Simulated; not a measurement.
# Ge2Br6Rb2, r2SCAN50: a self-consistent calculation at fixed positions

Program: an electronic-structure code (development build), plane waves with its own PAW datasets. The cell is a known structure type with other elements put in, at an estimated volume. It was generated, and needn't be a real material.

## Input

Lengths are in Å, energies in eV and positions fractional. Keys for the starting density, mixing and convergence are left out.

```yaml
crystal:
  lattice:
    - [8.242298, 0.0, 0.0]
    - [0.0, 7.161967, 0.0]
    - [-1.683697, 0.0, 5.742915]
  atoms:
    - { symbol: Ge, position: [0.1205, 0.25, 0.0738] }
    - { symbol: Ge, position: [0.8795, 0.75, 0.9262] }
    - { symbol: Br, position: [0.1256, 0.25, 0.6761] }
    - { symbol: Br, position: [0.8744, 0.75, 0.3239] }
    - { symbol: Br, position: [0.3233, 0.0062, 0.1878] }
    - { symbol: Br, position: [0.6767, 0.5062, 0.8122] }
    - { symbol: Br, position: [0.6767, 0.9938, 0.8122] }
    - { symbol: Br, position: [0.3233, 0.4938, 0.1878] }
    - { symbol: Rb, position: [0.7057, 0.25, 0.3257] }
    - { symbol: Rb, position: [0.2943, 0.75, 0.6743] }
kpoints:
  mp_grid: { grid: [1, 2, 2], shift: [0, 0, 0] }
magnetization:
  spin_polarized: false
scf:
  occupations: { method: fermi_dirac, width: 0.0314 }
hamiltonian:
  pseudopotentials: { kind: paw }
  xc: r2scan50
basis:
  ecutwfc: 500
```

## Result

The hybrid ran on the mesh above. Its free energy and density were then corrected to a 3×3×3 mesh, by adding the change that an r2SCAN run showed between the two meshes.

- Free energy: -31919.8623 eV per cell, -3191.9862 eV per atom (its zero depends on the PAW datasets)
- Valence electrons: 88
- k-points at the start of the run: 4
- Spin: not polarised

Electrons near each atom are the smooth valence density's integral over a sphere (radii in Å: Ge 1.40, Br 1.40, Rb 1.40). The spheres may overlap, only waves up to 11 Å⁻¹ are summed, and the values aren't ionic charges.

| Atom | Electrons |
|---|---|
| Ge 1 | 12.82 |
| Ge 2 | 12.82 |
| Br 3 | 6.15 |
| Br 4 | 6.15 |
| Br 5 | 6.16 |
| Br 6 | 6.16 |
| Br 7 | 6.16 |
| Br 8 | 6.16 |
| Rb 9 | 7.45 |
| Rb 10 | 7.45 |

Long-wave Fourier components of the smooth valence density, as its integral over the cell times exp(-iG·r), in electrons:

| h k l | d, Å | Re | Im |
|---|---|---|---|
| 1 0 0 | 7.909 | 12.3 | 0.00 |
| 0 0 1 | 5.743 | 19.0 | 0.00 |
| 1 0 -1 | 5.430 | 17.2 | 0.00 |
| 1 1 0 | 5.309 | -11.9 | 0.00 |
| 1 -1 0 | 5.309 | 11.9 | 0.00 |
| 0 1 1 | 4.480 | -13.1 | 0.00 |
| 0 1 -1 | 4.480 | 13.1 | 0.00 |
| 1 1 -1 | 4.327 | -17.9 | 0.00 |
| 1 -1 -1 | 4.327 | 17.9 | 0.00 |
| 1 0 1 | 4.128 | 3.96 | 0.00 |
| 2 0 0 | 3.955 | -18.3 | 0.00 |
| 2 0 -1 | 3.794 | -2.97 | 0.00 |
| 0 2 0 | 3.581 | -23.4 | 0.00 |
| 1 1 1 | 3.576 | -14.3 | 0.00 |

This state isn't known to be the ground state.
